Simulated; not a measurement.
# Sc2Ni4, a composed functional: a self-consistent calculation at fixed positions

Program: an electronic-structure code (development build), plane waves with its own PAW datasets. The cell is a known structure type with other elements put in, at an estimated volume. It was generated, and needn't be a real material.

## Input

Lengths are in Å, energies in eV and positions fractional. Keys for the starting density, mixing and convergence are left out.

```yaml
crystal:
  lattice:
    - [0.0, 3.476255, 3.476255]
    - [3.476255, 0.0, 3.476255]
    - [3.476255, 3.476255, 0.0]
  atoms:
    - { symbol: Sc, position: [0.0, 0.0, 0.0] }
    - { symbol: Sc, position: [0.25, 0.25, 0.25] }
    - { symbol: Ni, position: [0.625, 0.625, 0.625], spin: 2.0 }
    - { symbol: Ni, position: [0.125, 0.625, 0.625], spin: -2.0 }
    - { symbol: Ni, position: [0.625, 0.625, 0.125], spin: 2.0 }
    - { symbol: Ni, position: [0.625, 0.125, 0.625], spin: -2.0 }
kpoints:
  mp_grid: { grid: [3, 3, 3], shift: [0, 0, 0] }
magnetization:
  spin_polarized: true
scf:
  occupations: { method: methfessel_paxton, width: 0.0351 }
hamiltonian:
  pseudopotentials: { kind: paw }
  xc:
    exchange: pbe
    correlation: pbe
    exx: { coeff: 0.145, omega: 0.124 }
basis:
  ecutwfc: 420
```

## Result

The hybrid ran on the mesh above. Its free energy and density were then corrected to a 5×5×5 mesh, by adding the change that a PBE run showed between the two meshes.

- Free energy: -27628.5164 eV per cell, -4604.7527 eV per atom (its zero depends on the PAW datasets)
- Valence electrons: 94
- k-points at the start of the run: 8
- Spin: collinear
- Total spin moment of the cell: about 0.0 μB

Electrons near each atom are the smooth valence density's integral over a sphere (radii in Å: Sc 1.40, Ni 1.38). The spheres may overlap, only waves up to 11 Å⁻¹ are summed, and the values aren't ionic charges. The spin moments are the program's own, from other spheres that don't overlap.

| Atom | Electrons | Spin moment, μB |
|---|---|---|
| Sc 1 | 9.44 | 0.02 |
| Sc 2 | 9.44 | 0.02 |
| Ni 3 | 17.97 | 0.00 |
| Ni 4 | 17.97 | 0.00 |
| Ni 5 | 17.97 | 0.00 |
| Ni 6 | 17.97 | 0.00 |

Long-wave Fourier components of the smooth valence density, as its integral over the cell times exp(-iG·r), in electrons:

| h k l | d, Å | Re | Im |
|---|---|---|---|
| 0 0 1 | 4.014 | -13.9 | 13.9 |
| 0 1 0 | 4.014 | -13.9 | 13.9 |
| 1 0 0 | 4.014 | -13.9 | 13.9 |
| 1 1 1 | 4.014 | -13.9 | -13.9 |
| 0 1 -1 | 2.458 | 10.3 | 0.00 |
| 1 0 -1 | 2.458 | 10.3 | 0.00 |
| 1 1 2 | 2.458 | 10.3 | 0.00 |
| 1 2 1 | 2.458 | 10.3 | 0.00 |
| 1 -1 0 | 2.458 | 10.3 | 0.00 |
| 2 1 1 | 2.458 | 10.3 | 0.00 |
| 0 1 2 | 2.096 | 19.7 | 19.7 |
| 0 2 1 | 2.096 | 19.7 | 19.7 |
| 1 0 2 | 2.096 | 19.7 | 19.7 |
| 1 1 -1 | 2.096 | 19.7 | -19.7 |

This state isn't known to be the ground state.
